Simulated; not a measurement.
# GdNi3Si, PBE: a self-consistent calculation at fixed positions

Program: an electronic-structure code (development build), plane waves with its own PAW datasets. The cell is a known structure type with other elements put in, at an estimated volume. It was generated, and needn't be a real material.

## Input

Lengths are in Å, energies in eV and positions fractional. Keys for the starting density, mixing and convergence are left out.

```yaml
crystal:
  lattice:
    - [4.066984, 0.0, 0.0]
    - [0.0, 4.066984, 0.0]
    - [0.0, 0.0, 4.066984]
  atoms:
    - { symbol: Gd, position: [0.0, 0.0, 0.0] }
    - { symbol: Ni, position: [0.0, 0.5, 0.5] }
    - { symbol: Ni, position: [0.5, 0.0, 0.5] }
    - { symbol: Ni, position: [0.5, 0.5, 0.0] }
    - { symbol: Si, position: [0.5, 0.5, 0.5] }
kpoints:
  mp_grid: { grid: [5, 5, 5], shift: [0.5, 0.5, 0.5] }
magnetization:
  spin_polarized: false
scf:
  occupations: { method: fermi_dirac }
  lower_state_search: "off"
hamiltonian:
  pseudopotentials: { kind: paw }
  xc: pbe
basis:
  ecutwfc: 420
```

## Result

- Free energy: -27480.0993 eV per cell, -5496.0199 eV per atom (its zero depends on the PAW datasets)
- Energy extrapolated to zero smearing: -27479.6310 eV per cell
- Valence electrons: 76
- k-points at the start of the run: 10
- Spin: not polarised

Electrons near each atom are the smooth valence density's integral over a sphere (radii in Å: Gd 1.40, Ni 1.38, Si 1.40). The spheres may overlap, only waves up to 11 Å⁻¹ are summed, and the values aren't ionic charges.

| Atom | Electrons |
|---|---|
| Gd 1 | 15.81 |
| Ni 2 | 18.09 |
| Ni 3 | 18.09 |
| Ni 4 | 18.09 |
| Si 5 | 5.63 |

Long-wave Fourier components of the smooth valence density, as its integral over the cell times exp(-iG·r), in electrons:

| h k l | d, Å | Re | Im |
|---|---|---|---|
| 0 0 1 | 4.067 | -4.37 | 0.00 |
| 0 1 0 | 4.067 | -4.37 | 0.00 |
| 1 0 0 | 4.067 | -4.37 | 0.00 |
| 0 1 1 | 2.876 | -2.23 | 0.00 |
| 0 1 -1 | 2.876 | -2.23 | 0.00 |
| 1 0 1 | 2.876 | -2.23 | 0.00 |
| 1 0 -1 | 2.876 | -2.23 | 0.00 |
| 1 1 0 | 2.876 | -2.23 | 0.00 |
| 1 -1 0 | 2.876 | -2.23 | 0.00 |
| 1 1 1 | 2.348 | 43.2 | 0.00 |
| 1 1 -1 | 2.348 | 43.2 | 0.00 |
| 1 -1 1 | 2.348 | 43.2 | 0.00 |
| 1 -1 -1 | 2.348 | 43.2 | 0.00 |
| 0 0 2 | 2.034 | 38.6 | 0.00 |

This state isn't known to be the ground state.
